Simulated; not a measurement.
# Be2Co2, PBE: a self-consistent calculation at fixed positions

Program: an electronic-structure code (development build), plane waves with its own PAW datasets. The cell is a crystal's, with a point defect. It was generated, and needn't be a real material.

## Input

Lengths are in Å, energies in eV and positions fractional. Keys for the starting density, mixing and convergence are left out.

```yaml
crystal:
  lattice:
    - [5.188632, -0.174537, 0.04527]
    - [-0.087268, 2.635846, 0.003798]
    - [0.022635, 0.003798, 2.645587]
  atoms:
    - { symbol: Be, position: [0.00481, 0.971238, 0.99053] }
    - { symbol: Co, position: [0.513951, 0.970303, 0.968065] }
    - { symbol: Co, position: [0.245578, 0.485035, 0.45826] }
    - { symbol: Be, position: [0.723612, 0.554984, 0.538046] }
kpoints:
  mp_grid: { grid: [4, 7, 7], shift: [0.0, 0.0, 0.0] }
magnetization:
  spin_polarized: true
  magnetic_field: 155.12
scf:
  occupations: { method: fermi_dirac }
hamiltonian:
  pseudopotentials: { kind: paw }
  xc: pbe
basis:
  ecutwfc: 420
```

## Result

- Free energy: -10437.8893 eV per cell, -2609.4723 eV per atom (its zero depends on the PAW datasets)
- Energy extrapolated to zero smearing: -10437.8516 eV per cell
- Valence electrons: 38
- k-points at the start of the run: 99
- Spin: collinear
- Total spin moment of the cell: about 1.8 μB

Electrons near each atom are the smooth valence density's integral over a sphere (radii in Å: Be 1.31, Co 1.39). The spheres may overlap, only waves up to 11 Å⁻¹ are summed, and the values aren't ionic charges. The spin moments are the program's own, from other spheres that don't overlap.

| Atom | Electrons | Spin moment, μB |
|---|---|---|
| Be 1 | 2.33 | -0.03 |
| Co 2 | 17.48 | 0.92 |
| Co 3 | 17.33 | 1.05 |
| Be 4 | 2.67 | -0.02 |

Long-wave Fourier components of the smooth valence density, as its integral over the cell times exp(-iG·r), in electrons:

| h k l | d, Å | Re | Im |
|---|---|---|---|
| 1 0 0 | 5.179 | -13.6 | -12.6 |
| 0 0 1 | 2.645 | 0.18 | -0.54 |
| 0 1 0 | 2.631 | -0.13 | 1.33 |
| 2 0 0 | 2.590 | -0.14 | -2.96 |
| 1 -1 0 | 2.412 | -9.45 | 13.7 |
| 1 0 1 | 2.373 | -13.8 | 8.95 |
| 1 0 -1 | 2.339 | -7.47 | 13.4 |
| 1 1 0 | 2.285 | -11.7 | 9.30 |
| 2 -1 0 | 1.911 | 17.6 | -3.56 |
| 0 1 1 | 1.869 | 16.7 | 6.49 |
| 2 0 1 | 1.867 | 17.4 | 3.01 |
| 0 1 -1 | 1.862 | 17.7 | -1.62 |
| 2 0 -1 | 1.835 | 16.7 | -5.02 |
| 2 1 0 | 1.787 | 17.0 | 1.36 |

This state isn't known to be the ground state.
